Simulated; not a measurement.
# Tm2Cl4, PBE +U: a self-consistent calculation at fixed positions

Program: an electronic-structure code (development build), plane waves with its own PAW datasets. The cell is a known structure type with other elements put in, at an estimated volume. It was generated, and needn't be a real material.

## Input

Lengths are in Å, energies in eV and positions fractional. Keys for the starting density, mixing and convergence are left out.

```yaml
crystal:
  lattice:
    - [3.22851051, 3.22851051, 0.0]
    - [-3.22851051, 3.22851051, 0.0]
    - [0.0, 0.0, 6.45702103]
  atoms:
    - { symbol: Tm, position: [0.0, 0.0, 0.0], spin: 1.0 }
    - { symbol: Tm, position: [0.5, 0.5, 0.5], spin: 1.0 }
    - { symbol: Cl, position: [0.5, 0.0, 0.25] }
    - { symbol: Cl, position: [0.0, 0.5, 0.75] }
    - { symbol: Cl, position: [0.5, 0.0, 0.75] }
    - { symbol: Cl, position: [0.0, 0.5, 0.25] }
kpoints:
  mp_grid: { grid: [4, 4, 3], shift: [0.5, 0.5, 0.0] }
magnetization:
  spin_polarized: true
scf:
  occupations: { method: fermi_dirac, width: 0.0184 }
hamiltonian:
  pseudopotentials: { kind: paw }
  xc: pbe
  hubbard:
    projectors: all-electron-ortho-atomic
    sites: [{ species: Tm, l: f, u_eff: 3.07 }]
basis:
  ecutwfc: 420
```

## Result

- Free energy: -30153.7238 eV per cell, -5025.6206 eV per atom (its zero depends on the PAW datasets)
- Energy extrapolated to zero smearing: -30153.7238 eV per cell
- Valence electrons: 74
- k-points at the start of the run: 6
- Spin: collinear
- Total spin moment of the cell: about 2.0 μB

Electrons near each atom are the smooth valence density's integral over a sphere (radii in Å: Tm 1.40, Cl 1.28). The spheres may overlap, only waves up to 11 Å⁻¹ are summed, and the values aren't ionic charges. The spin moments are the program's own, from other spheres that don't overlap.

| Atom | Electrons | Spin moment, μB |
|---|---|---|
| Tm 1 | 20.90 | 1.01 |
| Tm 2 | 20.90 | 1.01 |
| Cl 3 | 6.33 | 0.00 |
| Cl 4 | 6.33 | 0.00 |
| Cl 5 | 6.33 | 0.00 |
| Cl 6 | 6.33 | 0.00 |

Long-wave Fourier components of the smooth valence density, as the integral over the cell of the density times exp(-iG·r), in electrons:

| h k l | d, Å | Re | Im |
|---|---|---|---|
| 0 1 1 | 3.728 | 35.4 | 0.00 |
| 0 1 -1 | 3.728 | 35.4 | 0.00 |
| 1 0 1 | 3.728 | 35.4 | 0.00 |
| 1 0 -1 | 3.728 | 35.4 | 0.00 |
| 0 0 2 | 3.228 | 17.4 | 0.00 |
| 1 1 0 | 3.228 | 17.4 | 0.00 |
| 1 -1 0 | 3.228 | 17.4 | 0.00 |
| 1 1 2 | 2.283 | 34.9 | 0.00 |
| 1 1 -2 | 2.283 | 34.9 | 0.00 |
| 1 -1 2 | 2.283 | 34.9 | 0.00 |
| 1 -1 -2 | 2.283 | 34.9 | 0.00 |
| 0 2 0 | 2.283 | 34.9 | 0.00 |
| 2 0 0 | 2.283 | 34.9 | 0.00 |
| 0 1 3 | 1.947 | 22.9 | 0.00 |

This state isn't known to be the ground state. An open f shell has many self-consistent states, and a run often ends in a higher one.
